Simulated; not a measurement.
# RhTe2, PBE: a self-consistent calculation at fixed positions

Program: an electronic-structure code (development build), plane waves with its own PAW datasets. The cell is a known structure type with other elements put in, at an estimated volume. It was generated, and needn't be a real material.

## Input

Lengths are in Å, energies in eV and positions fractional. Keys for the starting density, mixing and convergence are left out.

```yaml
crystal:
  lattice:
    - [1.997351, 3.459512, 0.0]
    - [-1.997351, 3.459512, 0.0]
    - [0.0, 0.0, 5.07569]
  atoms:
    - { symbol: Rh, position: [0.0, 0.0, 0.0] }
    - { symbol: Te, position: [0.3333, 0.3334, 0.25] }
    - { symbol: Te, position: [0.6667, 0.6666, 0.75] }
kpoints:
  mp_grid: { grid: [5, 5, 4], shift: [0.0, 0.0, 0.5] }
magnetization:
  spin_polarized: false
scf:
  occupations: { method: fermi_dirac }
  lower_state_search: "off"
hamiltonian:
  pseudopotentials: { kind: paw }
  xc: pbe
basis:
  ecutwfc: 420
```

## Result

- Free energy: -20363.8702 eV per cell, -6787.9567 eV per atom (its zero depends on the PAW datasets)
- Energy extrapolated to zero smearing: -20363.8440 eV per cell
- Valence electrons: 49
- k-points at the start of the run: 30
- Spin: not polarised

Electrons near each atom are the smooth valence density's integral over a sphere (radii in Å: Rh 1.40, Te 1.40). The spheres may overlap, only waves up to 11 Å⁻¹ are summed, and the values aren't ionic charges.

| Atom | Electrons |
|---|---|
| Rh 1 | 16.50 |
| Te 2 | 14.14 |
| Te 3 | 14.14 |

Long-wave Fourier components of the smooth valence density, as its integral over the cell times exp(-iG·r), in electrons:

| h k l | d, Å | Re | Im |
|---|---|---|---|
| 0 0 1 | 5.076 | 14.3 | 0.00 |
| 0 1 0 | 3.459 | 1.49 | 0.00 |
| 1 0 0 | 3.459 | 1.51 | 0.00 |
| 1 1 0 | 3.459 | 1.51 | 0.00 |
| 0 1 1 | 2.859 | -5.23 | 0.00 |
| 0 1 -1 | 2.859 | 25.8 | 0.00 |
| 1 0 1 | 2.859 | -5.24 | 0.00 |
| 1 0 -1 | 2.859 | 25.8 | 0.00 |
| 1 1 1 | 2.859 | 25.8 | 0.00 |
| 1 1 -1 | 2.859 | -5.24 | 0.00 |
| 0 0 2 | 2.538 | -6.81 | 0.00 |
| 0 1 2 | 2.046 | 13.1 | 0.00 |
| 0 1 -2 | 2.046 | 13.0 | 0.00 |
| 1 0 2 | 2.046 | 13.1 | 0.00 |

This state isn't known to be the ground state.
